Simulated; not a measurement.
# Br2N2Ca4, r2SCAN: a self-consistent calculation at fixed positions

Program: an electronic-structure code (development build), plane waves with its own PAW datasets. The cell is a known structure type with other elements put in, at an estimated volume. It was generated, and needn't be a real material.

## Input

Lengths are in Å, energies in eV and positions fractional. Keys for the starting density, mixing and convergence are left out.

```yaml
crystal:
  lattice:
    - [1.834254, 3.177018, 0.0]
    - [-1.834254, 3.177018, 0.0]
    - [0.0, 0.0, 20.988355]
  atoms:
    - { symbol: Br, position: [0.3333, 0.3334, 0.75] }
    - { symbol: Br, position: [0.6666, 0.6667, 0.25] }
    - { symbol: "N", position: [0.0, 0.0, 0.0] }
    - { symbol: "N", position: [0.0, 0.0, 0.5] }
    - { symbol: Ca, position: [0.3333, 0.3334, 0.0826] }
    - { symbol: Ca, position: [0.6666, 0.6667, 0.5826] }
    - { symbol: Ca, position: [0.3333, 0.3334, 0.4174] }
    - { symbol: Ca, position: [0.6667, 0.6667, 0.9174] }
kpoints:
  mp_grid: { grid: [6, 6, 1], shift: [0.0, 0.0, 0.5] }
magnetization:
  spin_polarized: false
scf:
  occupations: { method: gaussian, width: 0.0663 }
  lower_state_search: "off"
hamiltonian:
  pseudopotentials: { kind: paw }
  xc: r2scan
basis:
  ecutwfc: 500
```

## Result

- Free energy: -13645.2806 eV per cell, -1705.6601 eV per atom (its zero depends on the PAW datasets)
- Energy extrapolated to zero smearing: -13645.2774 eV per cell
- Valence electrons: 64
- k-points at the start of the run: 20
- Spin: not polarised

Electrons near each atom are the smooth valence density's integral over a sphere (radii in Å: Br 1.40, N 1.02, Ca 1.40). The spheres may overlap, only waves up to 11 Å⁻¹ are summed, and the values aren't ionic charges.

| Atom | Electrons |
|---|---|
| Br 1 | 5.97 |
| Br 2 | 5.97 |
| N 3 | 4.51 |
| N 4 | 4.51 |
| Ca 5 | 8.31 |
| Ca 6 | 8.31 |
| Ca 7 | 8.31 |
| Ca 8 | 8.31 |

Long-wave Fourier components of the smooth valence density, as the integral over the cell of the density times exp(-iG·r), in electrons:

| h k l | d, Å | Re | Im |
|---|---|---|---|
| 0 0 2 | 10.494 | 15.6 | 0.00 |
| 0 0 4 | 5.247 | 6.25 | 0.00 |
| 0 0 6 | 3.498 | -24.4 | 0.00 |
| 0 1 0 | 3.177 | -7.48 | 0.00 |
| 1 0 0 | 3.177 | -7.48 | 0.00 |
| 1 1 0 | 3.177 | -7.48 | 0.00 |
| 0 1 1 | 3.141 | -4.63 | 0.00 |
| 0 1 -1 | 3.141 | 4.63 | 0.00 |
| 1 0 1 | 3.141 | -4.63 | 0.00 |
| 1 0 -1 | 3.141 | 4.63 | 0.00 |
| 1 1 1 | 3.141 | 4.62 | 0.00 |
| 1 1 -1 | 3.141 | -4.63 | 0.00 |
| 0 1 2 | 3.041 | 4.20 | 0.00 |
| 0 1 -2 | 3.041 | 4.20 | 0.00 |

This state isn't known to be the ground state.
